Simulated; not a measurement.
# Br4Cr2I2Pd, PBE +U: a self-consistent calculation at fixed positions

Program: an electronic-structure code (development build), plane waves with its own PAW datasets. The cell is a known structure type with other elements put in, at an estimated volume. It was generated, and needn't be a real material.

## Input

Lengths are in Å, energies in eV and positions fractional. Keys for the starting density, mixing and convergence are left out.

```yaml
crystal:
  lattice:
    - [-3.938269, 3.938269, 4.225331]
    - [3.938269, -3.938269, 4.225331]
    - [3.938269, 3.938269, -4.225331]
  atoms:
    - { symbol: Br, position: [0.2043, 0.2043, 0.4086] }
    - { symbol: Br, position: [0.2043, 0.7957, 0.0] }
    - { symbol: Br, position: [0.7957, 0.7957, 0.5914] }
    - { symbol: Br, position: [0.7957, 0.2043, 0.0] }
    - { symbol: Cr, position: [0.25, 0.75, 0.5] }
    - { symbol: Cr, position: [0.75, 0.25, 0.5] }
    - { symbol: I, position: [0.3473, 0.3473, 0.0] }
    - { symbol: I, position: [0.6527, 0.6527, 0.0] }
    - { symbol: Pd, position: [0.0, 0.0, 0.0] }
kpoints:
  mp_grid: { grid: [3, 3, 3], shift: [0.5, 0.5, 0.5] }
magnetization:
  spin_polarized: false
scf:
  occupations: { method: methfessel_paxton, width: 0.0467 }
  lower_state_search: "off"
hamiltonian:
  pseudopotentials: { kind: paw }
  xc: pbe
  hubbard:
    projectors: all-electron-ortho-atomic
    sites: [{ species: I, l: p, u_eff: 1.51 }]
basis:
  ecutwfc: 420
```

## Result

- Free energy: -39874.1936 eV per cell, -4430.4660 eV per atom (its zero depends on the PAW datasets)
- Energy extrapolated to zero smearing: -39874.1920 eV per cell
- Valence electrons: 108
- k-points at the start of the run: 6
- Spin: not polarised

Electrons near each atom are the smooth valence density's integral over a sphere (radii in Å: Br 1.40, Cr 1.40, I 1.40, Pd 1.40). The spheres may overlap, only waves up to 11 Å⁻¹ are summed, and the values aren't ionic charges.

| Atom | Electrons |
|---|---|
| Br 1 | 6.17 |
| Br 2 | 6.17 |
| Br 3 | 6.17 |
| Br 4 | 6.17 |
| Cr 5 | 12.49 |
| Cr 6 | 12.49 |
| I 7 | 15.15 |
| I 8 | 15.15 |
| Pd 9 | 17.92 |

Eigenvalues of the Hubbard occupation matrices (for one spin):

- I 7 5p: 0.64 0.96 0.96
- I 8 5p: 0.64 0.96 0.96

Long-wave Fourier components of the smooth valence density, as its integral over the cell times exp(-iG·r), in electrons:

| h k l | d, Å | Re | Im |
|---|---|---|---|
| 0 1 0 | 5.762 | 5.37 | 0.00 |
| 0 1 -1 | 5.762 | 5.37 | 0.00 |
| 1 0 0 | 5.762 | 5.37 | 0.00 |
| 1 0 -1 | 5.762 | 5.37 | 0.00 |
| 0 0 1 | 5.570 | 21.8 | 0.00 |
| 1 -1 0 | 5.570 | 21.8 | 0.00 |
| 1 1 -1 | 4.225 | 1.14 | 0.00 |
| 1 -1 1 | 3.938 | 45.6 | 0.00 |
| 1 -1 -1 | 3.938 | 45.6 | 0.00 |
| 0 2 -1 | 3.366 | 25.8 | 0.00 |
| 1 1 0 | 3.366 | 25.8 | 0.00 |
| 1 1 -2 | 3.366 | 25.8 | 0.00 |
| 2 0 -1 | 3.366 | 25.8 | 0.00 |
| 0 1 1 | 3.251 | -3.17 | 0.00 |

A later search on this cell and these settings reached a state 1.3 meV per atom lower, so the state above isn't the ground state.
